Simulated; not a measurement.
# Au2CeH2, PBE: a self-consistent calculation at fixed positions

Program: an electronic-structure code (development build), plane waves with its own PAW datasets. The cell is a known structure type with other elements put in, then strained and with its atoms displaced. It was generated, and needn't be a real material.

## Input

Lengths are in Å, energies in eV and positions fractional. Keys for the starting density, mixing and convergence are left out.

```yaml
crystal:
  lattice:
    - [0.024353, 4.261243, -0.002376]
    - [4.002536, 0.024353, 0.060249]
    - [1.940964, 2.145657, -4.952972]
  atoms:
    - { symbol: Au, position: [0.733432, 0.227167, 0.508206] }
    - { symbol: Au, position: [0.23933, 0.753759, 0.513873] }
    - { symbol: Ce, position: [0.97762, 0.990028, 0.013248] }
    - { symbol: H, position: [0.380163, 0.388671, 0.208294] }
    - { symbol: H, position: [0.595431, 0.611421, 0.784686] }
kpoints:
  mp_grid: { grid: [5, 5, 4], shift: [0.0, 0.0, 0.0] }
magnetization:
  spin_polarized: false
scf:
  occupations: { method: fermi_dirac }
  lower_state_search: "off"
hamiltonian:
  pseudopotentials: { kind: paw }
  xc: pbe
basis:
  ecutwfc: 420
```

## Result

- Free energy: -32905.2406 eV per cell, -6581.0481 eV per atom (its zero depends on the PAW datasets)
- Energy extrapolated to zero smearing: -32905.0887 eV per cell
- Valence electrons: 52
- k-points at the start of the run: 51
- Spin: not polarised

Electrons near each atom are the smooth valence density's integral over a sphere (radii in Å: Au 1.40, Ce 1.40, H 0.66). The spheres may overlap, only waves up to 11 Å⁻¹ are summed, and the values aren't ionic charges.

| Atom | Electrons |
|---|---|
| Au 1 | 17.82 |
| Au 2 | 17.81 |
| Ce 3 | 9.23 |
| H 4 | 0.49 |
| H 5 | 0.49 |

Long-wave Fourier components of the smooth valence density, as its integral over the cell times exp(-iG·r), in electrons:

| h k l | d, Å | Re | Im |
|---|---|---|---|
| 0 0 1 | 4.980 | -23.1 | 1.51 |
| 1 0 1 | 3.920 | 6.33 | 0.28 |
| 1 0 0 | 3.916 | 4.75 | 0.77 |
| 0 1 0 | 3.751 | 7.33 | 0.52 |
| 0 1 1 | 3.675 | 2.06 | -0.11 |
| 1 1 1 | 2.934 | -17.1 | -1.08 |
| 1 -1 0 | 2.900 | -17.1 | -0.15 |
| 1 0 2 | 2.621 | 2.77 | 0.03 |
| 1 0 -1 | 2.617 | 3.82 | 0.79 |
| 0 1 -1 | 2.593 | 2.56 | 0.31 |
| 1 1 0 | 2.551 | 23.1 | 3.57 |
| 1 -1 1 | 2.531 | 23.2 | -0.86 |
| 0 1 2 | 2.519 | 5.90 | -0.49 |
| 1 1 2 | 2.505 | 22.8 | 0.28 |

This state isn't known to be the ground state.
